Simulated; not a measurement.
# Lu4S8Na4, r2SCAN: a self-consistent calculation at fixed positions

Program: an electronic-structure code (development build), plane waves with its own PAW datasets. The cell is a slab in vacuum. It was generated, and needn't be a real material.

## Input

Lengths are in Å, energies in eV and positions fractional. Keys for the starting density, mixing and convergence are left out.

```yaml
crystal:
  lattice:
    - [3.835776, 0.0, 0.0]
    - [-1.903946, -6.598591, 0.0]
    - [0.0, 0.0, 29.24167095]
  atoms:
    - { symbol: Lu, position: [0.403503, 0.900666, 0.37451735] }
    - { symbol: Lu, position: [0.807165, 0.816413, 0.48263517] }
    - { symbol: Lu, position: [0.30026, 0.745076, 0.5977163] }
    - { symbol: Lu, position: [0.811809, 0.682612, 0.70931894] }
    - { symbol: S, position: [0.36815, 0.711889, 0.29068106] }
    - { symbol: S, position: [0.769855, 0.657431, 0.39431705] }
    - { symbol: S, position: [0.253371, 0.58529, 0.5066394] }
    - { symbol: S, position: [0.678037, 0.497993, 0.62900934] }
    - { symbol: S, position: [0.972554, 0.184372, 0.34543243] }
    - { symbol: S, position: [0.539738, 0.101362, 0.45737636] }
    - { symbol: S, position: [0.891353, 0.004493, 0.56707898] }
    - { symbol: S, position: [0.302323, 0.914959, 0.68030829] }
    - { symbol: Na, position: [0.683829, 0.473094, 0.31930776] }
    - { symbol: Na, position: [0.128872, 0.392321, 0.42874177] }
    - { symbol: Na, position: [0.622962, 0.328297, 0.54015559] }
    - { symbol: Na, position: [0.032282, 0.251928, 0.66040035] }
kpoints:
  mp_grid: { grid: [5, 3, 1], shift: [0.0, 0.5, 0.0] }
magnetization:
  spin_polarized: false
scf:
  occupations: { method: fermi_dirac }
  lower_state_search: "off"
hamiltonian:
  pseudopotentials: { kind: paw }
  xc: r2scan
efield:
  axis: 3
  dipole_correction: true
basis:
  ecutwfc: 500
```

## Result

- Free energy: -72199.4255 eV per cell, -4512.4641 eV per atom (its zero depends on the PAW datasets)
- Energy extrapolated to zero smearing: -72199.2916 eV per cell
- Valence electrons: 184
- k-points at the start of the run: 8
- Spin: not polarised

Electrons near each atom are the smooth valence density's integral over a sphere (radii in Å: Lu 1.40, S 1.32, Na 1.40). The spheres may overlap, only waves up to 11 Å⁻¹ are summed, and the values aren't ionic charges.

| Atom | Electrons |
|---|---|
| Lu 1 | 22.88 |
| Lu 2 | 22.97 |
| Lu 3 | 22.83 |
| Lu 4 | 22.93 |
| S 5 | 5.07 |
| S 6 | 5.53 |
| S 7 | 5.56 |
| S 8 | 5.50 |
| S 9 | 5.26 |
| S 10 | 5.42 |
| S 11 | 5.40 |
| S 12 | 5.56 |
| Na 13 | 8.48 |
| Na 14 | 8.39 |
| Na 15 | 8.32 |
| Na 16 | 8.29 |

Long-wave Fourier components of the smooth valence density, as its integral over the cell times exp(-iG·r), in electrons:

| h k l | d, Å | Re | Im |
|---|---|---|---|
| 0 0 1 | 29.242 | -127 | 12.2 |
| 0 0 2 | 14.621 | 19.2 | -2.02 |
| 0 0 3 | 9.747 | 36.1 | -15.8 |
| 0 0 4 | 7.310 | -16.9 | 12.5 |
| 0 1 0 | 6.599 | 1.29 | 61.5 |
| 0 1 1 | 6.437 | -23.0 | -51.3 |
| 0 1 -1 | 6.437 | 8.09 | -27.2 |
| 0 1 2 | 6.014 | 23.2 | 16.1 |
| 0 1 -2 | 6.014 | 4.89 | -13.7 |
| 0 0 5 | 5.848 | -14.2 | 8.65 |
| 0 1 3 | 5.464 | 2.12 | -0.17 |
| 0 1 -3 | 5.464 | -12.8 | 18.9 |
| 0 1 4 | 4.898 | -19.1 | 6.24 |
| 0 1 -4 | 4.898 | -3.21 | 1.63 |

This state isn't known to be the ground state.
